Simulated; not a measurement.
# Mg2Mo2N4Tb3As3, PBE: a self-consistent calculation at fixed positions

Program: an electronic-structure code (development build), plane waves with its own PAW datasets. The cell is a stack of two films. It was generated, and needn't be a real material.

## Input

Lengths are in Å, energies in eV and positions fractional. Keys for the starting density, mixing and convergence are left out.

```yaml
crystal:
  lattice:
    - [3.425816, -0.003363, 0.020373]
    - [-1.715818, 2.978359, -0.002154]
    - [0.127319, 0.057963, 21.280735]
  atoms:
    - { symbol: Mg, position: [0.10207, 0.141306, 0.064196] }
    - { symbol: Mg, position: [0.114483, 0.137002, 0.229624] }
    - { symbol: Mo, position: [0.429197, 0.807535, 0.310728] }
    - { symbol: Mo, position: [0.771157, 0.481983, 0.145655] }
    - { symbol: "N", position: [0.434387, 0.813027, 0.109764] }
    - { symbol: "N", position: [0.778508, 0.475536, 0.275114] }
    - { symbol: "N", position: [0.432883, 0.798798, 0.182196] }
    - { symbol: "N", position: [0.768642, 0.475783, 0.019511] }
    - { symbol: Tb, position: [0.542702, 0.650023, 0.500267] }
    - { symbol: Tb, position: [0.87516, 0.318457, 0.709181] }
    - { symbol: Tb, position: [0.205095, 0.991194, 0.922629] }
    - { symbol: As, position: [0.873503, 0.317873, 0.394352] }
    - { symbol: As, position: [0.208306, 0.993813, 0.605714] }
    - { symbol: As, position: [0.544208, 0.654151, 0.816881] }
kpoints:
  mp_grid: { grid: [6, 6, 1], shift: [0.5, 0.5, 0.0] }
magnetization:
  spin_polarized: false
scf:
  occupations: { method: fermi_dirac }
  lower_state_search: "off"
hamiltonian:
  pseudopotentials: { kind: paw }
  xc: pbe
basis:
  ecutwfc: 420
```

## Result

- Free energy: -59680.2891 eV per cell, -4262.8778 eV per atom (its zero depends on the PAW datasets)
- Energy extrapolated to zero smearing: -59679.0891 eV per cell
- Valence electrons: 170
- k-points at the start of the run: 18
- Spin: not polarised

Electrons near each atom are the smooth valence density's integral over a sphere (radii in Å: Mg 1.40, Mo 1.40, N 1.02, Tb 1.40, As 1.40). The spheres may overlap, only waves up to 11 Å⁻¹ are summed, and the values aren't ionic charges.

| Atom | Electrons |
|---|---|
| Mg 1 | 9.73 |
| Mg 2 | 9.94 |
| Mo 3 | 13.09 |
| Mo 4 | 13.36 |
| N 5 | 5.15 |
| N 6 | 4.98 |
| N 7 | 5.18 |
| N 8 | 4.66 |
| Tb 9 | 16.97 |
| Tb 10 | 16.96 |
| Tb 11 | 16.89 |
| As 12 | 14.22 |
| As 13 | 14.01 |
| As 14 | 13.98 |

Long-wave Fourier components of the smooth valence density, as its integral over the cell times exp(-iG·r), in electrons:

| h k l | d, Å | Re | Im |
|---|---|---|---|
| 0 0 1 | 21.279 | -0.60 | -10.1 |
| 0 0 2 | 10.640 | -7.91 | -4.32 |
| 0 0 3 | 7.093 | -5.51 | 0.53 |
| 0 0 4 | 5.320 | -5.37 | 2.84 |
| 0 0 5 | 4.256 | -14.3 | 4.82 |
| 0 0 6 | 3.547 | -3.08 | 0.35 |
| 0 0 7 | 3.040 | -8.28 | 2.81 |
| 0 1 0 | 2.977 | -0.10 | -0.35 |
| 1 -1 0 | 2.972 | 1.24 | -1.18 |
| 1 0 0 | 2.967 | 0.29 | -0.27 |
| 0 1 1 | 2.950 | 8.03 | 1.80 |
| 1 -1 1 | 2.946 | 14.0 | -8.74 |
| 0 1 -1 | 2.946 | 9.71 | -4.96 |
| 1 0 1 | 2.943 | 9.59 | -9.21 |

This state isn't known to be the ground state.
